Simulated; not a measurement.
# La4Ni2O8, revPBE: a self-consistent calculation at fixed positions

Program: an electronic-structure code (development build), plane waves with its own PAW datasets. The cell matches entry 1006045 of the Crystallography Open Database, at 1.046 times its volume per atom.

## Input

Lengths are in Å, energies in eV and positions fractional. Keys for the starting density, mixing and convergence are left out.

```yaml
crystal:
  lattice:
    - [-2.76631943, 0.0, 6.35087532]
    - [0.0, -5.61141695, 0.0]
    - [2.76631943, 0.0, 6.35087532]
  atoms:
    - { symbol: La, position: [0.3634, 0.0099, 0.3634] }
    - { symbol: La, position: [0.8634, 0.4901, 0.8634] }
    - { symbol: La, position: [0.6366, 0.9901, 0.6366] }
    - { symbol: La, position: [0.1366, 0.5099, 0.1366] }
    - { symbol: Ni, position: [0.0, 0.0, 0.0] }
    - { symbol: Ni, position: [0.5, 0.5, 0.5] }
    - { symbol: O, position: [0.7405, 0.75, 0.2405] }
    - { symbol: O, position: [0.7595, 0.25, 0.2595] }
    - { symbol: O, position: [0.2595, 0.25, 0.7595] }
    - { symbol: O, position: [0.2405, 0.75, 0.7405] }
    - { symbol: O, position: [0.1778, 0.9603, 0.1778] }
    - { symbol: O, position: [0.6778, 0.5397, 0.6778] }
    - { symbol: O, position: [0.8222, 0.0397, 0.8222] }
    - { symbol: O, position: [0.3222, 0.4603, 0.3222] }
  symmetry: { detect: false, time_reversal: true }
kpoints:
  mp_grid: { grid: [4, 3, 4], shift: [0.0, 0.5, 0.0] }
magnetization:
  spin_polarized: true
scf:
  occupations: { method: fermi_dirac }
  lower_state_search: "off"
hamiltonian:
  pseudopotentials: { kind: paw }
  xc: revpbe
total_charge: -1
basis:
  ecutwfc: 420
```

## Result

- Free energy: -41266.6270 eV per cell, -2947.6162 eV per atom (its zero depends on the PAW datasets)
- Energy extrapolated to zero smearing: -41266.5468 eV per cell
- Valence electrons: 129
- k-points at the start of the run: 26
- Spin: collinear
- Total spin moment of the cell: about 0.0 μB

Electrons near each atom are the smooth valence density's integral over a sphere (radii in Å: La 1.40, Ni 1.38, O 0.95). The spheres may overlap, only waves up to 11 Å⁻¹ are summed, and the values aren't ionic charges. The spin moments are the program's own, from other spheres that don't overlap.

| Atom | Electrons | Spin moment, μB |
|---|---|---|
| La 1 | 8.25 | 0.00 |
| La 2 | 8.25 | 0.00 |
| La 3 | 8.25 | 0.00 |
| La 4 | 8.25 | 0.00 |
| Ni 5 | 18.12 | -1.11 |
| Ni 6 | 18.12 | 1.11 |
| O 7 | 5.73 | 0.00 |
| O 8 | 5.73 | 0.00 |
| O 9 | 5.73 | 0.00 |
| O 10 | 5.73 | 0.00 |
| O 11 | 5.62 | -0.04 |
| O 12 | 5.62 | 0.04 |
| O 13 | 5.62 | -0.04 |
| O 14 | 5.62 | 0.04 |

Long-wave Fourier components of the smooth valence density, as its integral over the cell times exp(-iG·r), in electrons:

| h k l | d, Å | Re | Im |
|---|---|---|---|
| 1 0 1 | 6.351 | 37.2 | 0.00 |
| 1 1 1 | 4.205 | 3.19 | 0.00 |
| 1 -1 1 | 4.205 | -3.19 | 0.00 |
| 0 1 1 | 3.763 | 23.8 | 0.00 |
| 0 1 -1 | 3.763 | 23.8 | 0.00 |
| 1 1 0 | 3.763 | 23.8 | 0.00 |
| 1 -1 0 | 3.763 | 23.8 | 0.00 |
| 2 0 2 | 3.175 | 24.6 | 0.00 |
| 1 1 2 | 2.884 | 22.6 | 0.00 |
| 1 -1 2 | 2.884 | 22.6 | 0.00 |
| 2 1 1 | 2.884 | 22.6 | 0.00 |
| 2 -1 1 | 2.884 | 22.6 | 0.00 |
| 0 2 0 | 2.806 | 38.6 | 0.00 |
| 1 0 -1 | 2.766 | 40.3 | 0.00 |

This state isn't known to be the ground state.
